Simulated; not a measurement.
# LiSi3Pt, r2SCAN: a self-consistent calculation at fixed positions

Program: an electronic-structure code (development build), plane waves with its own PAW datasets. The cell is a known structure type with other elements put in, then strained and with its atoms displaced. It was generated, and needn't be a real material.

## Input

Lengths are in Å, energies in eV and positions fractional. Keys for the starting density, mixing and convergence are left out.

```yaml
crystal:
  lattice:
    - [-0.018512, 4.102672, -0.037305]
    - [3.940683, -0.018512, -0.045591]
    - [2.019042, 2.089503, -5.342854]
  atoms:
    - { symbol: Li, position: [0.65133, 0.725357, 0.733725] }
    - { symbol: Si, position: [0.754644, 0.234817, 0.495877] }
    - { symbol: Si, position: [0.200048, 0.674977, 0.572641] }
    - { symbol: Pt, position: [0.985441, 0.070028, 0.974496] }
    - { symbol: Si, position: [0.403555, 0.390311, 0.196135] }
kpoints:
  mp_grid: { grid: [5, 5, 4], shift: [0.5, 0.0, 0.5] }
magnetization:
  spin_polarized: false
scf:
  occupations: { method: gaussian, width: 0.2315 }
  lower_state_search: "off"
hamiltonian:
  pseudopotentials: { kind: paw }
  xc: r2scan
basis:
  ecutwfc: 500
```

## Result

- Free energy: -14655.5011 eV per cell, -2931.1002 eV per atom (its zero depends on the PAW datasets)
- Energy extrapolated to zero smearing: -14655.4662 eV per cell
- Valence electrons: 33
- k-points at the start of the run: 50
- Spin: not polarised

Electrons near each atom are the smooth valence density's integral over a sphere (radii in Å: Li 1.40, Si 1.40, Pt 1.40). The spheres may overlap, only waves up to 11 Å⁻¹ are summed, and the values aren't ionic charges.

| Atom | Electrons |
|---|---|
| Li 1 | 3.64 |
| Si 2 | 3.16 |
| Si 3 | 3.14 |
| Pt 4 | 16.72 |
| Si 5 | 3.04 |

Long-wave Fourier components of the smooth valence density, as its integral over the cell times exp(-iG·r), in electrons:

| h k l | d, Å | Re | Im |
|---|---|---|---|
| 0 0 1 | 5.300 | 10.6 | 3.55 |
| 1 0 1 | 3.849 | 9.87 | 2.87 |
| 1 0 0 | 3.802 | 10.9 | 2.07 |
| 0 1 1 | 3.720 | 8.67 | -3.27 |
| 0 1 0 | 3.666 | 9.40 | -4.56 |
| 1 -1 0 | 2.855 | 9.71 | 6.33 |
| 1 1 1 | 2.828 | 10.7 | -3.44 |
| 1 0 2 | 2.701 | 10.1 | 3.55 |
| 0 1 2 | 2.660 | 10.7 | -2.24 |
| 1 0 -1 | 2.653 | 10.8 | -0.64 |
| 0 0 2 | 2.650 | 8.01 | 1.83 |
| 0 1 -1 | 2.601 | 10.0 | -5.64 |
| 1 1 2 | 2.525 | 11.1 | 0.71 |
| 1 -1 -1 | 2.518 | 10.1 | 2.20 |

This state isn't known to be the ground state.
